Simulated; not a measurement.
# ITmO4Bi2, PBE +U with spin-orbit coupling: a self-consistent calculation at fixed positions

Program: an electronic-structure code (development build), plane waves with its own PAW datasets. The cell matches entry 1526553 of the Crystallography Open Database, at 1.027 times its volume per atom.

## Input

Lengths are in Å, energies in eV and positions fractional. Keys for the starting density, mixing and convergence are left out.

```yaml
crystal:
  lattice:
    - [3.91773824, 0.0, 0.0]
    - [0.0, 3.91773824, 0.0]
    - [0.0, 0.0, 9.63897589]
  atoms:
    - { symbol: I, position: [0.0, 0.0, 0.5] }
    - { symbol: Tm, position: [0.0, 0.0, 0.0], spin: 2, spin_axis: [-0.87626, -0.46577, -0.12336] }
    - { symbol: O, position: [0.5, 0.0, 0.862] }
    - { symbol: O, position: [0.0, 0.5, 0.862] }
    - { symbol: O, position: [0.5, 0.0, 0.138] }
    - { symbol: O, position: [0.0, 0.5, 0.138] }
    - { symbol: Bi, position: [0.5, 0.5, 0.7423] }
    - { symbol: Bi, position: [0.5, 0.5, 0.2577] }
kpoints:
  mp_grid: { grid: [5, 5, 2], shift: [0.5, 0.5, 0.0] }
magnetization:
  noncollinear: true
  spin_orbit: true
scf:
  occupations: { method: fermi_dirac }
hamiltonian:
  pseudopotentials: { kind: paw_fr }
  xc: pbe
  hubbard:
    projectors: all-electron-ortho-atomic
    sites: [{ species: Tm, l: f, u_eff: 3.94 }]
basis:
  ecutwfc: 420
```

## Result

- Free energy: -47592.5901 eV per cell, -5949.0738 eV per atom (its zero depends on the PAW datasets)
- Energy extrapolated to zero smearing: -47592.5899 eV per cell
- Valence electrons: 94
- k-points at the start of the run: 26
- Spin: spinor wavefunctions
- Total spin moment of the cell: about (-0.8, -0.7, -1.1) μB

Electrons near each atom are the smooth valence density's integral over a sphere (radii in Å: I 1.40, Tm 1.40, O 0.95, Bi 1.40). The spheres may overlap, only waves up to 11 Å⁻¹ are summed, and the values aren't ionic charges. The spin moments are the program's own, under a smooth weight round each atom that overlaps its neighbours', so an atom can show some of a neighbour's spin and they needn't add up to the total.

| Atom | Electrons | Spin moment (x, y, z), μB |
|---|---|---|
| I 1 | 15.12 | 0.00, 0.00, 0.00 |
| Tm 2 | 20.75 | -0.73, -0.71, -1.05 |
| O 3 | 5.66 | -0.01, -0.01, -0.01 |
| O 4 | 5.66 | -0.01, -0.01, -0.01 |
| O 5 | 5.66 | -0.01, -0.01, -0.01 |
| O 6 | 5.66 | -0.01, -0.01, -0.01 |
| Bi 7 | 12.74 | 0.00, 0.00, 0.00 |
| Bi 8 | 12.74 | 0.00, 0.00, 0.00 |

Eigenvalues of the Hubbard occupation matrices (spin and orbital together):

- Tm 2 4f: 0.02 0.05 1.00 1.00 1.00 1.00 1.00 1.00 1.00 1.00 1.00 1.00 1.00 1.00

Long-wave Fourier components of the smooth valence density, as its integral over the cell times exp(-iG·r), in electrons:

| h k l | d, Å | Re | Im |
|---|---|---|---|
| 0 0 1 | 9.639 | 19.6 | 0.00 |
| 0 0 2 | 4.819 | 7.00 | 0.00 |
| 0 1 0 | 3.918 | 10.4 | 0.00 |
| 1 0 0 | 3.918 | 10.4 | 0.00 |
| 0 1 1 | 3.629 | 6.52 | 0.00 |
| 0 1 -1 | 3.629 | 6.52 | 0.00 |
| 1 0 1 | 3.629 | 6.52 | 0.00 |
| 1 0 -1 | 3.629 | 6.52 | 0.00 |
| 0 0 3 | 3.213 | -8.19 | 0.00 |
| 0 1 2 | 3.040 | 41.8 | 0.00 |
| 0 1 -2 | 3.040 | 41.8 | 0.00 |
| 1 0 2 | 3.040 | 41.8 | 0.00 |
| 1 0 -2 | 3.040 | 41.8 | 0.00 |
| 1 1 0 | 2.770 | 21.5 | 0.00 |

This state isn't known to be the ground state. An open f shell has many self-consistent states, and a run often ends in a higher one.
